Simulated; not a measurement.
# Er2Cs2Se6Zn2, a composed functional: a self-consistent calculation at fixed positions

Program: an electronic-structure code (development build), plane waves with its own PAW datasets. The cell is disordered. It was generated, and needn't be a real material.

## Input

Lengths are in Å, energies in eV and positions fractional. Keys for the starting density, mixing and convergence are left out.

```yaml
crystal:
  lattice:
    - [7.023168, -0.712824, 1.412968]
    - [0.381098, 7.574116, -2.028747]
    - [-0.213642, -0.919621, 7.563285]
  atoms:
    - { symbol: Er, position: [0.048701, 0.75391, 0.122556] }
    - { symbol: Er, position: [0.3656, 0.121862, 0.952132] }
    - { symbol: Cs, position: [0.923391, 0.991782, 0.687144] }
    - { symbol: Cs, position: [0.325942, 0.572601, 0.409724] }
    - { symbol: Se, position: [0.930876, 0.283392, 0.437523] }
    - { symbol: Se, position: [0.280548, 0.096316, 0.361165] }
    - { symbol: Se, position: [0.494223, 0.672151, 0.976766] }
    - { symbol: Se, position: [0.705433, 0.567808, 0.624888] }
    - { symbol: Se, position: [0.225492, 0.41079, 0.788344] }
    - { symbol: Se, position: [0.699271, 0.999769, 0.259074] }
    - { symbol: Zn, position: [0.546791, 0.234729, 0.601957] }
    - { symbol: Zn, position: [0.782404, 0.442523, 0.887709] }
kpoints:
  mp_grid: { grid: [3, 3, 3], shift: [0.5, 0.0, 0.5] }
magnetization:
  spin_polarized: false
scf:
  occupations: { method: fermi_dirac, width: 0.1287 }
  lower_state_search: "off"
hamiltonian:
  pseudopotentials: { kind: paw }
  xc:
    exchange: { pbe: { weight: 1.0, kappa: 1.253, mu: 0.1313 } }
    correlation: { pbe: { weight: 1.0, beta: 0.0535 } }
basis:
  ecutwfc: 420
```

## Result

- Free energy: -74285.0313 eV per cell, -6190.4193 eV per atom (its zero depends on the PAW datasets)
- Energy extrapolated to zero smearing: -74284.1329 eV per cell
- Valence electrons: 182
- k-points at the start of the run: 14
- Spin: not polarised

Electrons near each atom are the smooth valence density's integral over a sphere (radii in Å: Er 1.40, Cs 1.40, Se 1.40, Zn 1.40). The spheres may overlap, only waves up to 11 Å⁻¹ are summed, and the values aren't ionic charges.

| Atom | Electrons |
|---|---|
| Er 1 | 19.91 |
| Er 2 | 19.89 |
| Cs 3 | 6.70 |
| Cs 4 | 6.68 |
| Se 5 | 14.82 |
| Se 6 | 14.90 |
| Se 7 | 14.84 |
| Se 8 | 14.95 |
| Se 9 | 14.89 |
| Se 10 | 14.83 |
| Zn 11 | 11.09 |
| Zn 12 | 11.02 |

Long-wave Fourier components of the smooth valence density, as its integral over the cell times exp(-iG·r), in electrons:

| h k l | d, Å | Re | Im |
|---|---|---|---|
| 0 1 0 | 7.276 | -2.85 | -17.1 |
| 1 0 0 | 7.078 | -10.2 | -4.95 |
| 0 0 1 | 6.984 | 7.82 | 3.78 |
| 0 1 -1 | 6.317 | -16.0 | 66.9 |
| 1 0 1 | 5.406 | -14.3 | -34.5 |
| 1 -1 1 | 5.169 | 5.23 | 3.18 |
| 1 -1 0 | 5.164 | 5.06 | -19.9 |
| 1 1 0 | 4.987 | -14.4 | -3.00 |
| 1 0 -1 | 4.627 | -4.71 | -3.46 |
| 1 1 -1 | 4.359 | -21.7 | 12.8 |
| 0 1 1 | 4.314 | 16.4 | -8.71 |
| 0 2 -1 | 3.852 | 2.41 | -16.1 |
| 1 1 1 | 3.812 | 4.69 | 5.13 |
| 0 1 -2 | 3.720 | -44.2 | -6.74 |

This state isn't known to be the ground state.
